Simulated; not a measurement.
# IrKO3, r2SCAN +U: a self-consistent calculation at fixed positions

Program: an electronic-structure code (development build), plane waves with its own PAW datasets. The cell is a known structure type with other elements put in, at an estimated volume. It was generated, and needn't be a real material.

## Input

Lengths are in Å, energies in eV and positions fractional. Keys for the starting density, mixing and convergence are left out.

```yaml
crystal:
  lattice:
    - [4.110657, 0.0, 0.0]
    - [0.0, 4.110657, 0.0]
    - [0.0, 0.0, 4.110657]
  atoms:
    - { symbol: Ir, position: [0.0, 0.0, 0.0] }
    - { symbol: K, position: [0.5, 0.5, 0.5] }
    - { symbol: O, position: [0.5, 0.0, 0.0] }
    - { symbol: O, position: [0.0, 0.5, 0.0] }
    - { symbol: O, position: [0.0, 0.0, 0.5] }
kpoints:
  mp_grid: { grid: [5, 5, 5], shift: [0.0, 0.0, 0.0] }
magnetization:
  spin_polarized: false
scf:
  occupations: { method: fermi_dirac, width: 0.0265 }
  lower_state_search: "off"
hamiltonian:
  pseudopotentials: { kind: paw }
  xc: r2scan
  hubbard:
    projectors: all-electron-ortho-atomic
    sites: [{ species: Ir, l: d, u: 2.58, j: 0.94 }]
basis:
  ecutwfc: 500
```

## Result

- Free energy: -15192.0247 eV per cell, -3038.4049 eV per atom (its zero depends on the PAW datasets)
- Energy extrapolated to zero smearing: -15192.0061 eV per cell
- Valence electrons: 44
- k-points at the start of the run: 10
- Spin: not polarised

Electrons near each atom are the smooth valence density's integral over a sphere (radii in Å: Ir 1.40, K 1.40, O 0.95). The spheres may overlap, only waves up to 11 Å⁻¹ are summed, and the values aren't ionic charges.

| Atom | Electrons |
|---|---|
| Ir 1 | 15.92 |
| K 2 | 7.87 |
| O 3 | 5.61 |
| O 4 | 5.61 |
| O 5 | 5.61 |

Eigenvalues of the Hubbard occupation matrices (for one spin):

- Ir 1 5d: 0.46 0.46 0.84 0.84 0.84

Long-wave Fourier components of the smooth valence density, as its integral over the cell times exp(-iG·r), in electrons:

| h k l | d, Å | Re | Im |
|---|---|---|---|
| 0 0 1 | 4.111 | 11.0 | 0.00 |
| 0 1 0 | 4.111 | 11.0 | 0.00 |
| 1 0 0 | 4.111 | 11.0 | 0.00 |
| 0 1 1 | 2.907 | 9.90 | 0.00 |
| 0 1 -1 | 2.907 | 9.90 | 0.00 |
| 1 0 1 | 2.907 | 9.90 | 0.00 |
| 1 0 -1 | 2.907 | 9.90 | 0.00 |
| 1 1 0 | 2.907 | 9.90 | 0.00 |
| 1 -1 0 | 2.907 | 9.90 | 0.00 |
| 1 1 1 | 2.373 | -7.41 | 0.00 |
| 1 1 -1 | 2.373 | -7.41 | 0.00 |
| 1 -1 1 | 2.373 | -7.41 | 0.00 |
| 1 -1 -1 | 2.373 | -7.41 | 0.00 |
| 0 0 2 | 2.055 | 18.3 | 0.00 |

This state isn't known to be the ground state.
